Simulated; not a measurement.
# O2Ho2Se3Zr, r2SCAN: a self-consistent calculation at fixed positions

Program: an electronic-structure code (development build), plane waves with its own PAW datasets. The cell is a stack of two films. It was generated, and needn't be a real material.

## Input

Lengths are in Å, energies in eV and positions fractional. Keys for the starting density, mixing and convergence are left out.

```yaml
crystal:
  lattice:
    - [3.679937, 0.012293, -0.007013]
    - [-0.020853, -6.532784, -0.033081]
    - [-0.013329, 0.037064, 6.892461]
  atoms:
    - { symbol: O, position: [0.152036, 0.034155, 0.256499] }
    - { symbol: O, position: [0.616393, 0.803033, 0.086958] }
    - { symbol: Ho, position: [0.114543, 0.717581, 0.248865], spin: 4.0 }
    - { symbol: Ho, position: [0.618793, 0.117895, 0.07543], spin: -4.0 }
    - { symbol: Se, position: [0.626656, 0.42953, 0.416606] }
    - { symbol: Zr, position: [0.75996, 0.582195, 0.847036] }
    - { symbol: Se, position: [0.823016, 0.855261, 0.589807] }
    - { symbol: Se, position: [0.252002, 0.366304, 0.744192] }
kpoints:
  mp_grid: { grid: [5, 3, 3], shift: [0.0, 0.5, 0.0] }
magnetization:
  spin_polarized: true
scf:
  occupations: { method: cold, width: 0.0343 }
hamiltonian:
  pseudopotentials: { kind: paw }
  xc: r2scan
basis:
  ecutwfc: 500
```

## Result

- Free energy: -44440.2060 eV per cell, -5555.0257 eV per atom (its zero depends on the PAW datasets)
- Energy extrapolated to zero smearing: -44440.2060 eV per cell
- Valence electrons: 114
- k-points at the start of the run: 23
- Spin: collinear
- Total spin moment of the cell: about 0.0 μB

Electrons near each atom are the smooth valence density's integral over a sphere (radii in Å: O 0.95, Ho 1.40, Se 1.40, Zr 1.40). The spheres may overlap, only waves up to 11 Å⁻¹ are summed, and the values aren't ionic charges. The spin moments are the program's own, from other spheres that don't overlap.

| Atom | Electrons | Spin moment, μB |
|---|---|---|
| O 1 | 5.71 | 0.00 |
| O 2 | 5.82 | -0.01 |
| Ho 3 | 19.10 | 3.86 |
| Ho 4 | 18.93 | -3.84 |
| Se 5 | 15.12 | -0.01 |
| Zr 6 | 10.26 | 0.01 |
| Se 7 | 15.09 | -0.01 |
| Se 8 | 15.33 | 0.00 |

Long-wave Fourier components of the smooth valence density, as its integral over the cell times exp(-iG·r), in electrons:

| h k l | d, Å | Re | Im |
|---|---|---|---|
| 0 0 1 | 6.892 | 1.30 | -12.6 |
| 0 1 0 | 6.532 | -5.22 | 9.17 |
| 0 1 -1 | 4.766 | 1.22 | 6.23 |
| 0 1 1 | 4.717 | 22.6 | -19.9 |
| 1 0 0 | 3.680 | -3.33 | 14.2 |
| 0 0 2 | 3.446 | -12.2 | -10.9 |
| 0 2 0 | 3.266 | -4.57 | 7.21 |
| 1 0 -1 | 3.251 | -6.99 | -0.48 |
| 1 0 1 | 3.241 | -11.9 | -0.29 |
| 1 -1 0 | 3.215 | 6.36 | -13.9 |
| 1 1 0 | 3.197 | -2.67 | 28.1 |
| 0 1 -2 | 3.061 | 6.44 | 21.3 |
| 0 1 2 | 3.035 | 17.4 | -35.7 |
| 0 2 -1 | 2.964 | 15.8 | -34.3 |

This state isn't known to be the ground state. An open f shell has many self-consistent states, and a run often ends in a higher one.
